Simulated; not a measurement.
# Pt4Hg2Se6, r2SCAN: a self-consistent calculation at fixed positions

Program: an electronic-structure code (development build), plane waves with its own PAW datasets. The cell is strained, with displaced atoms. It was generated, and needn't be a real material.

## Input

Lengths are in Å, energies in eV and positions fractional. Keys for the starting density, mixing and convergence are left out.

```yaml
crystal:
  lattice:
    - [7.172943, 0.132321, -0.017681]
    - [0.132321, 7.491918, 0.028023]
    - [-0.012742, 0.020196, 5.469273]
  atoms:
    - { symbol: Pt, position: [0.998576, 0.002911, 0.005401] }
    - { symbol: Pt, position: [0.503544, 0.998783, 0.001705] }
    - { symbol: Pt, position: [0.998697, 0.500454, 0.000484] }
    - { symbol: Pt, position: [0.500974, 0.502266, 0.002884] }
    - { symbol: Hg, position: [0.334271, 0.667707, 0.34639] }
    - { symbol: Hg, position: [0.666357, 0.334682, 0.646783] }
    - { symbol: Se, position: [0.821703, 0.180753, 0.247499] }
    - { symbol: Se, position: [0.818761, 0.640843, 0.248526] }
    - { symbol: Se, position: [0.362171, 0.178376, 0.250816] }
    - { symbol: Se, position: [0.183057, 0.819597, 0.740458] }
    - { symbol: Se, position: [0.64147, 0.820498, 0.751017] }
    - { symbol: Se, position: [0.178585, 0.358533, 0.752179] }
kpoints:
  mp_grid: { grid: [3, 3, 4], shift: [0.0, 0.0, 0.5] }
magnetization:
  spin_polarized: false
scf:
  occupations: { method: cold, width: 0.1092 }
  lower_state_search: "off"
hamiltonian:
  pseudopotentials: { kind: paw }
  xc: r2scan
basis:
  ecutwfc: 500
```

## Result

- Free energy: -110664.9875 eV per cell, -9222.0823 eV per atom (its zero depends on the PAW datasets)
- Energy extrapolated to zero smearing: -110664.9818 eV per cell
- Valence electrons: 208
- k-points at the start of the run: 18
- Spin: not polarised

Electrons near each atom are the smooth valence density's integral over a sphere (radii in Å: Pt 1.40, Hg 1.40, Se 1.40). The spheres may overlap, only waves up to 11 Å⁻¹ are summed, and the values aren't ionic charges.

| Atom | Electrons |
|---|---|
| Pt 1 | 16.96 |
| Pt 2 | 17.36 |
| Pt 3 | 17.39 |
| Pt 4 | 16.79 |
| Hg 5 | 18.57 |
| Hg 6 | 18.54 |
| Se 7 | 15.06 |
| Se 8 | 15.23 |
| Se 9 | 15.17 |
| Se 10 | 14.96 |
| Se 11 | 15.20 |
| Se 12 | 15.21 |

Long-wave Fourier components of the smooth valence density, as the integral over the cell of the density times exp(-iG·r), in electrons:

| h k l | d, Å | Re | Im |
|---|---|---|---|
| 0 1 0 | 7.488 | -11.8 | 0.24 |
| 1 0 0 | 7.169 | -12.1 | 0.90 |
| 0 0 1 | 5.469 | 40.8 | -1.44 |
| 1 1 0 | 5.275 | 7.75 | -1.14 |
| 1 -1 0 | 5.088 | -10.8 | 0.85 |
| 0 1 1 | 4.433 | 3.95 | -0.64 |
| 0 1 -1 | 4.401 | 13.6 | 0.01 |
| 1 0 -1 | 4.359 | 3.98 | 0.92 |
| 1 0 1 | 4.338 | 14.2 | 1.31 |
| 1 1 1 | 3.800 | -18.0 | -1.10 |
| 1 1 -1 | 3.793 | -18.0 | 0.87 |
| 0 2 0 | 3.744 | 0.94 | -0.59 |
| 1 -1 -1 | 3.741 | 13.8 | 2.38 |
| 1 -1 1 | 3.709 | 3.71 | 1.80 |

This state isn't known to be the ground state.
